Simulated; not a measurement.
# N2Cu4Br6, revPBE: a self-consistent calculation at fixed positions

Program: an electronic-structure code (development build), plane waves with its own PAW datasets. The cell is a known structure type with other elements put in, at an estimated volume. It was generated, and needn't be a real material.

## Input

Lengths are in Å, energies in eV and positions fractional. Keys for the starting density, mixing and convergence are left out.

```yaml
crystal:
  lattice:
    - [4.487755, 5.613671, 0.0]
    - [4.487755, -5.613671, 0.0]
    - [0.0, 0.0, -5.285711]
  atoms:
    - { symbol: "N", position: [0.678, 0.322, 0.75] }
    - { symbol: "N", position: [0.322, 0.678, 0.25] }
    - { symbol: Cu, position: [0.844, 0.844, 0.0] }
    - { symbol: Cu, position: [0.156, 0.156, 0.5] }
    - { symbol: Cu, position: [0.156, 0.156, 0.0] }
    - { symbol: Cu, position: [0.844, 0.844, 0.5] }
    - { symbol: Br, position: [0.1181, 0.8819, 0.75] }
    - { symbol: Br, position: [0.8819, 0.1181, 0.25] }
    - { symbol: Br, position: [0.596, 0.8332, 0.75] }
    - { symbol: Br, position: [0.404, 0.1668, 0.25] }
    - { symbol: Br, position: [0.8332, 0.596, 0.25] }
    - { symbol: Br, position: [0.1668, 0.404, 0.75] }
kpoints:
  mp_grid: { grid: [3, 3, 4], shift: [0.5, 0.5, 0.5] }
magnetization:
  spin_polarized: false
scf:
  occupations: { method: cold, width: 0.1072 }
  lower_state_search: "off"
hamiltonian:
  pseudopotentials: { kind: paw }
  xc: revpbe
basis:
  ecutwfc: 420
```

## Result

- Free energy: -43997.4628 eV per cell, -3666.4552 eV per atom (its zero depends on the PAW datasets)
- Energy extrapolated to zero smearing: -43997.4513 eV per cell
- Valence electrons: 128
- k-points at the start of the run: 8
- Spin: not polarised

Electrons near each atom are the smooth valence density's integral over a sphere (radii in Å: N 1.02, Cu 1.40, Br 1.40). The spheres may overlap, only waves up to 11 Å⁻¹ are summed, and the values aren't ionic charges.

| Atom | Electrons |
|---|---|
| N 1 | 4.07 |
| N 2 | 4.07 |
| Cu 3 | 19.18 |
| Cu 4 | 19.18 |
| Cu 5 | 19.18 |
| Cu 6 | 19.18 |
| Br 7 | 6.32 |
| Br 8 | 6.32 |
| Br 9 | 6.25 |
| Br 10 | 6.25 |
| Br 11 | 6.25 |
| Br 12 | 6.25 |

Long-wave Fourier components of the smooth valence density, as its integral over the cell times exp(-iG·r), in electrons:

| h k l | d, Å | Re | Im |
|---|---|---|---|
| 0 1 0 | 7.011 | 40.6 | 0.00 |
| 1 0 0 | 7.011 | 40.6 | 0.00 |
| 1 -1 0 | 5.614 | 66.7 | 0.00 |
| 1 1 0 | 4.488 | -24.6 | 0.00 |
| 0 1 1 | 4.221 | -1.28 | 0.00 |
| 0 1 -1 | 4.221 | 1.28 | 0.00 |
| 1 0 1 | 4.221 | 1.28 | 0.00 |
| 1 0 -1 | 4.221 | -1.28 | 0.00 |
| 1 -1 1 | 3.848 | -2.16 | 0.00 |
| 1 -1 -1 | 3.848 | 2.16 | 0.00 |
| 0 2 0 | 3.505 | -28.3 | 0.00 |
| 2 0 0 | 3.505 | -28.3 | 0.00 |
| 1 -2 0 | 3.454 | 38.8 | 0.00 |
| 2 -1 0 | 3.454 | 38.8 | 0.00 |

This state isn't known to be the ground state.
